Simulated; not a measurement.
# Mn2O4, PBE +U: a self-consistent calculation at fixed positions

Program: an electronic-structure code (development build), plane waves with its own PAW datasets. The cell is a known structure type with other elements put in, at an estimated volume. It was generated, and needn't be a real material.

## Input

Lengths are in Å, energies in eV and positions fractional. Keys for the starting density, mixing and convergence are left out.

```yaml
crystal:
  lattice:
    - [4.46213495, 0.0, 0.0]
    - [0.0, 4.46213495, 0.0]
    - [0.0, 0.0, 2.93319189]
  atoms:
    - { symbol: Mn, position: [0.0, 0.0, 0.0], spin: 3.0 }
    - { symbol: Mn, position: [0.5, 0.5, 0.5], spin: 3.0 }
    - { symbol: O, position: [0.304, 0.304, 0.0] }
    - { symbol: O, position: [0.696, 0.696, 0.0] }
    - { symbol: O, position: [0.804, 0.196, 0.5] }
    - { symbol: O, position: [0.196, 0.804, 0.5] }
kpoints:
  mp_grid: { grid: [4, 4, 6], shift: [0.5, 0.5, 0.0] }
magnetization:
  spin_polarized: true
scf:
  occupations: { method: fermi_dirac }
hamiltonian:
  pseudopotentials: { kind: paw }
  xc: pbe
  hubbard:
    projectors: all-electron-ortho-atomic
    sites: [{ species: Mn, l: d, u_eff: 6.4 }]
basis:
  ecutwfc: 420
```

## Result

- Free energy: -10059.4419 eV per cell, -1676.5736 eV per atom (its zero depends on the PAW datasets)
- Energy extrapolated to zero smearing: -10059.3978 eV per cell
- Valence electrons: 54
- k-points at the start of the run: 12
- Spin: collinear
- Total spin moment of the cell: about 6.0 μB

Electrons near each atom are the smooth valence density's integral over a sphere (radii in Å: Mn 1.40, O 0.95). The spheres may overlap, only waves up to 11 Å⁻¹ are summed, and the values aren't ionic charges. The spin moments are the program's own, from other spheres that don't overlap.

| Atom | Electrons | Spin moment, μB |
|---|---|---|
| Mn 1 | 15.50 | 3.13 |
| Mn 2 | 15.50 | 3.13 |
| O 3 | 5.71 | -0.29 |
| O 4 | 5.71 | -0.29 |
| O 5 | 5.71 | -0.29 |
| O 6 | 5.71 | -0.29 |

Long-wave Fourier components of the smooth valence density, as its integral over the cell times exp(-iG·r), in electrons:

| h k l | d, Å | Re | Im |
|---|---|---|---|
| 1 1 0 | 3.155 | 22.8 | 0.00 |
| 1 -1 0 | 3.155 | 22.8 | 0.00 |
| 0 1 1 | 2.451 | 12.7 | 0.00 |
| 0 1 -1 | 2.451 | 12.7 | 0.00 |
| 1 0 1 | 2.451 | 12.7 | 0.00 |
| 1 0 -1 | 2.451 | 12.7 | 0.00 |
| 0 2 0 | 2.231 | 5.83 | 0.00 |
| 2 0 0 | 2.231 | 5.83 | 0.00 |
| 1 1 1 | 2.148 | -11.8 | 0.00 |
| 1 1 -1 | 2.148 | -11.8 | 0.00 |
| 1 -1 1 | 2.148 | 11.8 | 0.00 |
| 1 -1 -1 | 2.148 | 11.8 | 0.00 |
| 1 2 0 | 1.996 | 7.16 | 0.00 |
| 1 -2 0 | 1.996 | -7.16 | 0.00 |

This state isn't known to be the ground state.
